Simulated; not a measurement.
# TlCa4Cl2O6, r2SCAN: a self-consistent calculation at fixed positions

Program: an electronic-structure code (development build), plane waves with its own PAW datasets. The cell is a crystal's, with a point defect. It was generated, and needn't be a real material.

## Input

Lengths are in Å, energies in eV and positions fractional. Keys for the starting density, mixing and convergence are left out.

```yaml
crystal:
  lattice:
    - [3.879007, -0.036881, -0.026647]
    - [-1.971443, 3.393447, 0.0554]
    - [-0.127838, 0.233082, 18.569639]
  atoms:
    - { symbol: Tl, position: [0.366168, 0.695407, 0.248599] }
    - { symbol: Ca, position: [0.312671, 0.681729, 0.611464] }
    - { symbol: Ca, position: [0.631591, 0.31768, 0.108658] }
    - { symbol: Ca, position: [0.305806, 0.638227, 0.89495] }
    - { symbol: Ca, position: [0.724942, 0.321943, 0.391704] }
    - { symbol: Cl, position: [0.033804, 0.087262, 0.487939] }
    - { symbol: Cl, position: [0.070334, 0.052039, 0.993956] }
    - { symbol: O, position: [0.654154, 0.357224, 0.623906] }
    - { symbol: O, position: [0.30771, 0.648716, 0.144294] }
    - { symbol: O, position: [0.666245, 0.269314, 0.860164] }
    - { symbol: O, position: [0.33878, 0.673832, 0.360605] }
    - { symbol: O, position: [0.326839, 0.641666, 0.750346] }
    - { symbol: O, position: [0.663006, 0.368036, 0.249672] }
kpoints:
  mp_grid: { grid: [5, 5, 1], shift: [0.5, 0.5, 0.0] }
magnetization:
  spin_polarized: false
scf:
  occupations: { method: gaussian, width: 0.1003 }
  lower_state_search: "off"
hamiltonian:
  pseudopotentials: { kind: paw }
  xc: r2scan
total_charge: 1
basis:
  ecutwfc: 500
```

## Result

- Free energy: -24334.9837 eV per cell, -1871.9218 eV per atom (its zero depends on the PAW datasets)
- Energy extrapolated to zero smearing: -24334.9290 eV per cell
- Valence electrons: 102
- k-points at the start of the run: 13
- Spin: not polarised

Electrons near each atom are the smooth valence density's integral over a sphere (radii in Å: Tl 1.40, Ca 1.40, Cl 1.28, O 0.95). The spheres may overlap, only waves up to 11 Å⁻¹ are summed, and the values aren't ionic charges.

| Atom | Electrons |
|---|---|
| Tl 1 | 11.59 |
| Ca 2 | 8.50 |
| Ca 3 | 8.44 |
| Ca 4 | 8.50 |
| Ca 5 | 8.60 |
| Cl 6 | 6.23 |
| Cl 7 | 6.25 |
| O 8 | 5.47 |
| O 9 | 5.72 |
| O 10 | 5.42 |
| O 11 | 5.66 |
| O 12 | 5.12 |
| O 13 | 5.62 |

Long-wave Fourier components of the smooth valence density, as its integral over the cell times exp(-iG·r), in electrons:

| h k l | d, Å | Re | Im |
|---|---|---|---|
| 0 0 1 | 18.564 | -0.23 | -13.5 |
| 0 0 2 | 9.282 | -6.62 | 1.14 |
| 0 0 3 | 6.188 | -0.71 | 11.8 |
| 0 0 4 | 4.641 | -16.9 | 2.39 |
| 0 0 5 | 3.713 | 3.32 | -7.49 |
| 1 -1 0 | 3.390 | -24.0 | 8.68 |
| 0 1 0 | 3.374 | -21.9 | 2.61 |
| 1 -1 -1 | 3.349 | 3.66 | -4.62 |
| 1 0 0 | 3.336 | -21.1 | -9.66 |
| 0 1 1 | 3.334 | -0.12 | 3.09 |
| 1 -1 1 | 3.321 | -0.60 | 1.96 |
| 0 1 -1 | 3.305 | 1.53 | -3.93 |
| 1 0 1 | 3.283 | 1.91 | 2.54 |
| 1 0 -1 | 3.283 | -5.25 | -7.98 |

This state isn't known to be the ground state.
